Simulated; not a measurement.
# Pt2Lu2, a composed functional: a self-consistent calculation at fixed positions

Program: an electronic-structure code (development build), plane waves with its own PAW datasets. The cell is a crystal's, with a point defect. It was generated, and needn't be a real material.

## Input

Lengths are in Å, energies in eV and positions fractional. Keys for the starting density, mixing and convergence are left out.

```yaml
crystal:
  lattice:
    - [3.563338, -0.025402, -3.343306]
    - [-0.025707, 3.459036, -0.000305]
    - [3.576027, -0.026012, 3.355996]
  atoms:
    - { symbol: Pt, position: [0.997401, 0.989176, 0.994795] }
    - { symbol: Lu, position: [0.502421, 0.008297, 0.49645] }
    - { symbol: Pt, position: [0.996381, 0.499228, 0.47965] }
    - { symbol: Lu, position: [0.497139, 0.494226, 0.008637] }
kpoints:
  mp_grid: { grid: [2, 3, 2], shift: [0, 0, 0] }
magnetization:
  spin_polarized: false
scf:
  occupations: { method: cold, width: 0.0476 }
hamiltonian:
  pseudopotentials: { kind: paw }
  xc: { exchange: pbe, correlation: pbe, exx: { coeff: 0.191 } }
basis:
  ecutwfc: 420
```

## Result

The hybrid ran on the mesh above. Its free energy and density were then corrected to a 4×5×4 mesh, by adding the change that a PBE run showed between the two meshes.

- Free energy: -54508.1502 eV per cell, -13627.0376 eV per atom (its zero depends on the PAW datasets)
- Valence electrons: 86
- k-points at the start of the run: 8
- Spin: not polarised

Electrons near each atom are the smooth valence density's integral over a sphere (radii in Å: Pt 1.40, Lu 1.40). The spheres may overlap, only waves up to 11 Å⁻¹ are summed, and the values aren't ionic charges.

| Atom | Electrons |
|---|---|
| Pt 1 | 16.85 |
| Lu 2 | 22.99 |
| Pt 3 | 16.85 |
| Lu 4 | 22.99 |

Long-wave Fourier components of the smooth valence density, as its integral over the cell times exp(-iG·r), in electrons:

| h k l | d, Å | Re | Im |
|---|---|---|---|
| 0 0 1 | 4.894 | 0.09 | -3.03 |
| 1 0 0 | 4.876 | -12.7 | 0.53 |
| 1 0 1 | 3.569 | 0.14 | -0.45 |
| 0 1 0 | 3.459 | -0.04 | -0.86 |
| 1 0 -1 | 3.350 | 0.10 | -0.95 |
| 0 1 -1 | 2.838 | -12.5 | -1.18 |
| 1 -1 0 | 2.834 | 0.00 | -1.62 |
| 0 1 1 | 2.811 | -12.6 | 3.19 |
| 1 1 0 | 2.808 | -0.01 | 2.57 |
| 1 -1 1 | 2.502 | 48.0 | 0.90 |
| 1 1 1 | 2.466 | 47.3 | 1.67 |
| 0 0 2 | 2.447 | 47.0 | 1.83 |
| 2 0 0 | 2.438 | 47.0 | 0.75 |
| 1 1 -1 | 2.406 | 46.1 | -0.11 |

This state isn't known to be the ground state.
